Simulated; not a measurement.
# Ti2Sn2Nd2, PBE: a self-consistent calculation at fixed positions

Program: an electronic-structure code (development build), plane waves with its own PAW datasets. The cell is a known structure type with other elements put in, at an estimated volume. It was generated, and needn't be a real material.

## Input

Lengths are in Å, energies in eV and positions fractional. Keys for the starting density, mixing and convergence are left out.

```yaml
crystal:
  lattice:
    - [4.308639, 0.0, 0.0]
    - [0.0, 4.308639, 0.0]
    - [0.0, 0.0, 8.214719]
  atoms:
    - { symbol: Ti, position: [0.75, 0.25, 0.0] }
    - { symbol: Ti, position: [0.25, 0.75, 0.0] }
    - { symbol: Sn, position: [0.25, 0.25, 0.225] }
    - { symbol: Sn, position: [0.75, 0.75, 0.775] }
    - { symbol: Nd, position: [0.25, 0.25, 0.652] }
    - { symbol: Nd, position: [0.75, 0.75, 0.348] }
kpoints:
  mp_grid: { grid: [4, 4, 3], shift: [0.5, 0.5, 0.0] }
magnetization:
  spin_polarized: false
scf:
  occupations: { method: fermi_dirac, width: 0.0548 }
  lower_state_search: "off"
hamiltonian:
  pseudopotentials: { kind: paw }
  xc: pbe
basis:
  ecutwfc: 420
```

## Result

- Free energy: -31708.5580 eV per cell, -5284.7597 eV per atom (its zero depends on the PAW datasets)
- Energy extrapolated to zero smearing: -31708.3012 eV per cell
- Valence electrons: 80
- k-points at the start of the run: 6
- Spin: not polarised

Electrons near each atom are the smooth valence density's integral over a sphere (radii in Å: Ti 1.40, Sn 1.40, Nd 1.40). The spheres may overlap, only waves up to 11 Å⁻¹ are summed, and the values aren't ionic charges.

| Atom | Electrons |
|---|---|
| Ti 1 | 10.77 |
| Ti 2 | 10.77 |
| Sn 3 | 12.52 |
| Sn 4 | 12.52 |
| Nd 5 | 11.50 |
| Nd 6 | 11.50 |

Long-wave Fourier components of the smooth valence density, as its integral over the cell times exp(-iG·r), in electrons:

| h k l | d, Å | Re | Im |
|---|---|---|---|
| 0 0 1 | 8.215 | 11.9 | 0.00 |
| 0 0 2 | 4.107 | -7.72 | 0.00 |
| 0 1 1 | 3.816 | -5.60 | 0.00 |
| 0 1 -1 | 3.816 | 5.60 | 0.00 |
| 1 0 1 | 3.816 | -5.60 | 0.00 |
| 1 0 -1 | 3.816 | 5.60 | 0.00 |
| 1 1 0 | 3.047 | -15.2 | 0.00 |
| 1 -1 0 | 3.047 | 15.2 | 0.00 |
| 0 1 2 | 2.973 | -17.0 | 0.00 |
| 0 1 -2 | 2.973 | 17.0 | 0.00 |
| 1 0 2 | 2.973 | -17.0 | 0.00 |
| 1 0 -2 | 2.973 | 17.0 | 0.00 |
| 1 1 1 | 2.857 | 18.5 | 0.00 |
| 1 1 -1 | 2.857 | 18.5 | 0.00 |

This state isn't known to be the ground state.
